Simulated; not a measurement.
# Sb2Co2Ta2, PBE: a self-consistent calculation at fixed positions

Program: an electronic-structure code (development build), plane waves with its own PAW datasets. The cell is a known structure type with other elements put in, at an estimated volume. It was generated, and needn't be a real material.

## Input

Lengths are in Å, energies in eV and positions fractional. Keys for the starting density, mixing and convergence are left out.

```yaml
crystal:
  lattice:
    - [4.627259, 0.0, 0.0]
    - [-2.31363, 4.007328, 0.0]
    - [0.0, 0.0, 5.817998]
  atoms:
    - { symbol: Sb, position: [0.3333, 0.6667, 0.75] }
    - { symbol: Sb, position: [0.6666, 0.3333, 0.25] }
    - { symbol: Co, position: [0.3333, 0.6667, 0.25] }
    - { symbol: Co, position: [0.6666, 0.3333, 0.75] }
    - { symbol: Ta, position: [0.0, 0.0, 0.0] }
    - { symbol: Ta, position: [0.0, 0.0, 0.5] }
kpoints:
  mp_grid: { grid: [5, 5, 3], shift: [0.0, 0.0, 0.5] }
magnetization:
  spin_polarized: false
scf:
  occupations: { method: fermi_dirac }
  lower_state_search: "off"
hamiltonian:
  pseudopotentials: { kind: paw }
  xc: pbe
basis:
  ecutwfc: 420
```

## Result

- Free energy: -43085.0987 eV per cell, -7180.8498 eV per atom (its zero depends on the PAW datasets)
- Energy extrapolated to zero smearing: -43084.9867 eV per cell
- Valence electrons: 90
- k-points at the start of the run: 18
- Spin: not polarised

Electrons near each atom are the smooth valence density's integral over a sphere (radii in Å: Sb 1.40, Co 1.39, Ta 1.40). The spheres may overlap, only waves up to 11 Å⁻¹ are summed, and the values aren't ionic charges.

| Atom | Electrons |
|---|---|
| Sb 1 | 13.24 |
| Sb 2 | 13.24 |
| Co 3 | 16.59 |
| Co 4 | 16.59 |
| Ta 5 | 11.07 |
| Ta 6 | 11.07 |

Long-wave Fourier components of the smooth valence density, as the integral over the cell of the density times exp(-iG·r), in electrons:

| h k l | d, Å | Re | Im |
|---|---|---|---|
| 0 1 0 | 4.007 | -7.80 | 0.00 |
| 1 0 0 | 4.007 | -7.82 | -0.01 |
| 1 -1 0 | 4.007 | -7.82 | -0.01 |
| 0 1 1 | 3.300 | 6.41 | 0.00 |
| 0 1 -1 | 3.300 | -6.41 | 0.00 |
| 1 0 1 | 3.300 | -6.41 | 0.00 |
| 1 0 -1 | 3.300 | 6.41 | 0.00 |
| 1 -1 1 | 3.300 | 6.41 | 0.00 |
| 1 -1 -1 | 3.300 | -6.41 | 0.00 |
| 0 0 2 | 2.909 | -29.8 | 0.00 |
| 0 1 2 | 2.354 | 26.9 | 0.00 |
| 0 1 -2 | 2.354 | 26.9 | 0.00 |
| 1 0 2 | 2.354 | 26.9 | 0.01 |
| 1 0 -2 | 2.354 | 26.9 | 0.01 |

This state isn't known to be the ground state. Spin polarisation was switched off, and a magnetic state may lie much lower.
